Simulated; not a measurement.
# Tb2Cs2Zn2Se6, r2SCAN: a self-consistent calculation at fixed positions

Program: an electronic-structure code (development build), plane waves with its own PAW datasets. The cell is a known structure type with other elements put in, then strained and with its atoms displaced. It was generated, and needn't be a real material.

## Input

Lengths are in Å, energies in eV and positions fractional. Keys for the starting density, mixing and convergence are left out.

```yaml
crystal:
  lattice:
    - [4.277227, -0.053784, 0.234234]
    - [2.238527, -7.775523, 0.341984]
    - [-0.610684, 0.315588, -10.996102]
  atoms:
    - { symbol: Tb, position: [0.971693, 0.016198, 0.008102] }
    - { symbol: Tb, position: [0.011279, 0.988525, 0.49498] }
    - { symbol: Cs, position: [0.74129, 0.504463, 0.742878] }
    - { symbol: Cs, position: [0.268806, 0.490804, 0.255923] }
    - { symbol: Zn, position: [0.428342, 0.078973, 0.749187] }
    - { symbol: Zn, position: [0.534088, 0.910619, 0.242897] }
    - { symbol: Se, position: [0.365693, 0.2373, 0.956177] }
    - { symbol: Se, position: [0.611129, 0.746196, 0.45893] }
    - { symbol: Se, position: [0.624773, 0.765663, 0.049226] }
    - { symbol: Se, position: [0.398433, 0.246546, 0.537794] }
    - { symbol: Se, position: [0.034455, 0.888165, 0.755926] }
    - { symbol: Se, position: [0.956981, 0.116741, 0.259791] }
kpoints:
  mp_grid: { grid: [5, 3, 2], shift: [0.5, 0.0, 0.5] }
magnetization:
  spin_polarized: false
scf:
  occupations: { method: cold, width: 0.0363 }
hamiltonian:
  pseudopotentials: { kind: paw }
  xc: r2scan
basis:
  ecutwfc: 500
```

## Result

- Free energy: -70812.7656 eV per cell, -5901.0638 eV per atom (its zero depends on the PAW datasets)
- Energy extrapolated to zero smearing: -70812.7656 eV per cell
- Valence electrons: 176
- k-points at the start of the run: 15
- Spin: not polarised

Electrons near each atom are the smooth valence density's integral over a sphere (radii in Å: Tb 1.40, Cs 1.40, Zn 1.40, Se 1.40). The spheres may overlap, only waves up to 11 Å⁻¹ are summed, and the values aren't ionic charges.

| Atom | Electrons |
|---|---|
| Tb 1 | 16.73 |
| Tb 2 | 16.70 |
| Cs 3 | 6.69 |
| Cs 4 | 6.70 |
| Zn 5 | 11.10 |
| Zn 6 | 11.16 |
| Se 7 | 15.13 |
| Se 8 | 15.05 |
| Se 9 | 15.10 |
| Se 10 | 15.00 |
| Se 11 | 15.09 |
| Se 12 | 15.12 |

Long-wave Fourier components of the smooth valence density, as its integral over the cell times exp(-iG·r), in electrons:

| h k l | d, Å | Re | Im |
|---|---|---|---|
| 0 0 1 | 10.933 | -0.98 | -2.27 |
| 0 1 0 | 7.738 | 64.0 | -0.48 |
| 0 1 -1 | 6.489 | -3.59 | -1.06 |
| 0 1 1 | 6.156 | 9.80 | -2.29 |
| 0 0 2 | 5.467 | 18.7 | 0.74 |
| 0 1 -2 | 4.587 | 1.83 | -1.51 |
| 0 1 2 | 4.352 | 6.64 | -1.18 |
| 1 1 0 | 4.126 | -3.68 | -1.79 |
| 1 0 0 | 4.083 | -4.22 | 0.10 |
| 1 1 -1 | 4.024 | 11.0 | 2.59 |
| 1 0 -1 | 3.943 | -10.6 | 1.41 |
| 0 2 0 | 3.869 | -1.66 | -0.73 |
| 1 0 1 | 3.717 | 14.2 | 2.51 |
| 1 1 1 | 3.716 | -19.9 | -0.48 |

This state isn't known to be the ground state.
